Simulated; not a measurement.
# SnH4, PBE: a self-consistent calculation at fixed positions

Program: an electronic-structure code (development build), plane waves with its own PAW datasets. The system is an isolated atom, molecule or cluster in a periodic box.

## Input

Lengths are in Å, energies in eV and positions fractional. Keys for the starting density, mixing and convergence are left out.

```yaml
crystal:
  lattice:
    - [11.058787, 0.0, 0.0]
    - [0.0, 11.15839, 0.0]
    - [0.0, 0.0, 11.45339]
  atoms:
    - { symbol: Sn, position: [0.45259104, 0.534072111, 0.493626322] }
    - { symbol: H, position: [0.397712813, 0.608494004, 0.381422132] }
    - { symbol: H, position: [0.395032165, 0.582789479, 0.618577868] }
    - { symbol: H, position: [0.604967835, 0.545515545, 0.495725846] }
    - { symbol: H, position: [0.410287681, 0.391505996, 0.474366041] }
kpoints:
  mp_grid: { grid: [1, 1, 1], shift: [0.0, 0.0, 0.0] }
magnetization:
  spin_polarized: false
scf:
  occupations: { method: fermi_dirac }
  lower_state_search: "off"
hamiltonian:
  pseudopotentials: { kind: paw }
  xc: pbe
basis:
  ecutwfc: 420
```

## Result

- Free energy: -6086.2870 eV per cell, -1217.2574 eV per atom (its zero depends on the PAW datasets)
- Energy extrapolated to zero smearing: -6086.2870 eV per cell
- Valence electrons: 18
- k-points at the start of the run: 1
- Spin: not polarised

Electrons near each atom are the smooth valence density's integral over a sphere (radii in Å: Sn 1.40, H 0.66). The spheres may overlap, only waves up to 11 Å⁻¹ are summed, and the values aren't ionic charges.

| Atom | Electrons |
|---|---|
| Sn 1 | 12.72 |
| H 2 | 0.69 |
| H 3 | 0.68 |
| H 4 | 0.67 |
| H 5 | 0.68 |

Long-wave Fourier components of the smooth valence density, as its integral over the cell times exp(-iG·r), in electrons:

| h k l | d, Å | Re | Im |
|---|---|---|---|
| 0 0 1 | 11.453 | -16.7 | -0.72 |
| 0 1 0 | 11.158 | -16.3 | 3.59 |
| 1 0 0 | 11.059 | -15.8 | -5.02 |
| 0 1 1 | 7.992 | 15.3 | -2.56 |
| 0 1 -1 | 7.992 | 15.1 | -3.72 |
| 1 0 1 | 7.956 | 14.6 | 5.13 |
| 1 0 -1 | 7.956 | 15.0 | 3.84 |
| 1 1 0 | 7.855 | 15.4 | 1.29 |
| 1 -1 0 | 7.855 | 13.5 | 7.54 |
| 1 1 1 | 6.478 | -14.2 | -1.75 |
| 1 1 -1 | 6.478 | -14.3 | -0.65 |
| 1 -1 1 | 6.478 | -12.5 | -7.26 |
| 1 -1 -1 | 6.478 | -13.0 | -6.25 |
| 0 0 2 | 5.727 | 13.6 | 1.29 |

This state isn't known to be the ground state.
